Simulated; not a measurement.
# Pr2O6Co2, PBE: a self-consistent calculation at fixed positions

Program: an electronic-structure code (development build), plane waves with its own PAW datasets. The cell is a slab in vacuum. It was generated, and needn't be a real material.

## Input

Lengths are in Å, energies in eV and positions fractional. Keys for the starting density, mixing and convergence are left out.

```yaml
crystal:
  lattice:
    - [5.214151, 0.0, 0.0]
    - [0.212825, 3.71658, 0.0]
    - [0.0, 0.0, 14.484511]
  atoms:
    - { symbol: Pr, position: [0.641421, 0.032958, 0.141658] }
    - { symbol: Pr, position: [0.166753, 0.074569, 0.329255] }
    - { symbol: O, position: [0.13195, 0.043318, 0.145114] }
    - { symbol: O, position: [0.664771, 0.089013, 0.330246] }
    - { symbol: O, position: [0.37923, 0.495025, 0.047648] }
    - { symbol: O, position: [0.900629, 0.550218, 0.239607] }
    - { symbol: O, position: [0.882599, 0.498993, 0.045441] }
    - { symbol: O, position: [0.392316, 0.543455, 0.234523] }
    - { symbol: Co, position: [0.143861, 0.508775, 0.144338] }
    - { symbol: Co, position: [0.65128, 0.55488, 0.325048] }
kpoints:
  mp_grid: { grid: [4, 5, 1], shift: [0.0, 0.5, 0.0] }
magnetization:
  spin_polarized: false
scf:
  occupations: { method: fermi_dirac }
  lower_state_search: "off"
hamiltonian:
  pseudopotentials: { kind: paw }
  xc: pbe
basis:
  ecutwfc: 420
```

## Result

- Free energy: -27524.8881 eV per cell, -2752.4888 eV per atom (its zero depends on the PAW datasets)
- Energy extrapolated to zero smearing: -27524.4444 eV per cell
- Valence electrons: 96
- k-points at the start of the run: 11
- Spin: not polarised

Electrons near each atom are the smooth valence density's integral over a sphere (radii in Å: Pr 1.40, O 0.95, Co 1.39). The spheres may overlap, only waves up to 11 Å⁻¹ are summed, and the values aren't ionic charges.

| Atom | Electrons |
|---|---|
| Pr 1 | 10.28 |
| Pr 2 | 10.39 |
| O 3 | 5.70 |
| O 4 | 5.71 |
| O 5 | 5.45 |
| O 6 | 5.74 |
| O 7 | 5.41 |
| O 8 | 5.72 |
| Co 9 | 18.33 |
| Co 10 | 17.91 |

Long-wave Fourier components of the smooth valence density, as its integral over the cell times exp(-iG·r), in electrons:

| h k l | d, Å | Re | Im |
|---|---|---|---|
| 0 0 1 | 14.485 | 17.9 | -73.6 |
| 0 0 2 | 7.242 | -27.6 | -12.8 |
| 1 0 0 | 5.206 | 0.43 | 0.05 |
| 1 0 1 | 4.899 | 8.39 | -9.26 |
| 1 0 -1 | 4.899 | 6.70 | -9.94 |
| 0 0 3 | 4.828 | 7.11 | -6.57 |
| 1 0 2 | 4.227 | -14.1 | -15.1 |
| 1 0 -2 | 4.227 | 18.2 | 9.52 |
| 0 1 0 | 3.717 | -23.6 | -0.60 |
| 0 0 4 | 3.621 | -18.8 | -18.1 |
| 0 1 1 | 3.600 | -10.1 | 15.5 |
| 0 1 -1 | 3.600 | -10.6 | -16.6 |
| 1 0 3 | 3.540 | -17.6 | 14.0 |
| 1 0 -3 | 3.540 | -8.29 | 20.9 |

This state isn't known to be the ground state.
